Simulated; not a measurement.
# Fe2PrPd2, a composed functional +U: a self-consistent calculation at fixed positions

Program: an electronic-structure code (development build), plane waves with its own PAW datasets. The cell is a known structure type with other elements put in, at an estimated volume. It was generated, and needn't be a real material.

## Input

Lengths are in Å, energies in eV and positions fractional. Keys for the starting density, mixing and convergence are left out.

```yaml
crystal:
  lattice:
    - [0.0, 3.926156, 0.0]
    - [3.926156, 0.0, 0.0]
    - [1.963078, 1.963078, -5.10255]
  atoms:
    - { symbol: Fe, position: [0.75, 0.25, 0.5] }
    - { symbol: Fe, position: [0.25, 0.75, 0.5] }
    - { symbol: Pr, position: [0.0, 0.0, 0.0] }
    - { symbol: Pd, position: [0.378, 0.378, 0.244] }
    - { symbol: Pd, position: [0.622, 0.622, 0.756] }
kpoints:
  mp_grid: { grid: [5, 5, 4], shift: [0.5, 0.5, 0.0] }
magnetization:
  spin_polarized: false
scf:
  occupations: { method: fermi_dirac, width: 0.0919 }
hamiltonian:
  pseudopotentials: { kind: paw }
  xc: { exchange: slater, correlation: lyp }
  hubbard:
    projectors: all-electron-ortho-atomic
    sites: [{ species: Pr, l: f, u_eff: 5.59 }]
basis:
  ecutwfc: 420
```

## Result

- Free energy: -29040.3101 eV per cell, -5808.0620 eV per atom (its zero depends on the PAW datasets)
- Energy extrapolated to zero smearing: -29040.1746 eV per cell
- Valence electrons: 81
- k-points at the start of the run: 51 (the crystal's symmetry wasn't imposed)
- Spin: not polarised

Electrons near each atom are the smooth valence density's integral over a sphere (radii in Å: Fe 1.40, Pr 1.40, Pd 1.40). The spheres may overlap, only waves up to 11 Å⁻¹ are summed, and the values aren't ionic charges.

| Atom | Electrons |
|---|---|
| Fe 1 | 16.11 |
| Fe 2 | 16.11 |
| Pr 3 | 10.46 |
| Pd 4 | 17.79 |
| Pd 5 | 17.79 |

Eigenvalues of the Hubbard occupation matrices (for one spin):

- Pr 3 4f: 0.01 0.01 0.01 0.01 0.01 0.02 0.99

Long-wave Fourier components of the smooth valence density, as its integral over the cell times exp(-iG·r), in electrons:

| h k l | d, Å | Re | Im |
|---|---|---|---|
| 0 0 1 | 5.103 | -17.7 | 0.00 |
| 0 1 0 | 3.664 | -12.0 | 0.00 |
| 0 1 1 | 3.664 | -12.0 | 0.00 |
| 1 0 0 | 3.664 | -12.0 | 0.00 |
| 1 0 1 | 3.664 | -12.0 | 0.00 |
| 1 1 1 | 2.776 | 4.77 | 0.00 |
| 1 -1 0 | 2.776 | 4.77 | 0.00 |
| 0 1 2 | 2.571 | 17.7 | 0.00 |
| 0 1 -1 | 2.571 | 17.7 | 0.00 |
| 1 0 2 | 2.571 | 17.7 | 0.00 |
| 1 0 -1 | 2.571 | 17.7 | 0.00 |
| 0 0 2 | 2.551 | 4.82 | 0.00 |
| 1 1 0 | 2.439 | 24.5 | 0.00 |
| 1 1 2 | 2.439 | 24.5 | 0.00 |

This state isn't known to be the ground state.
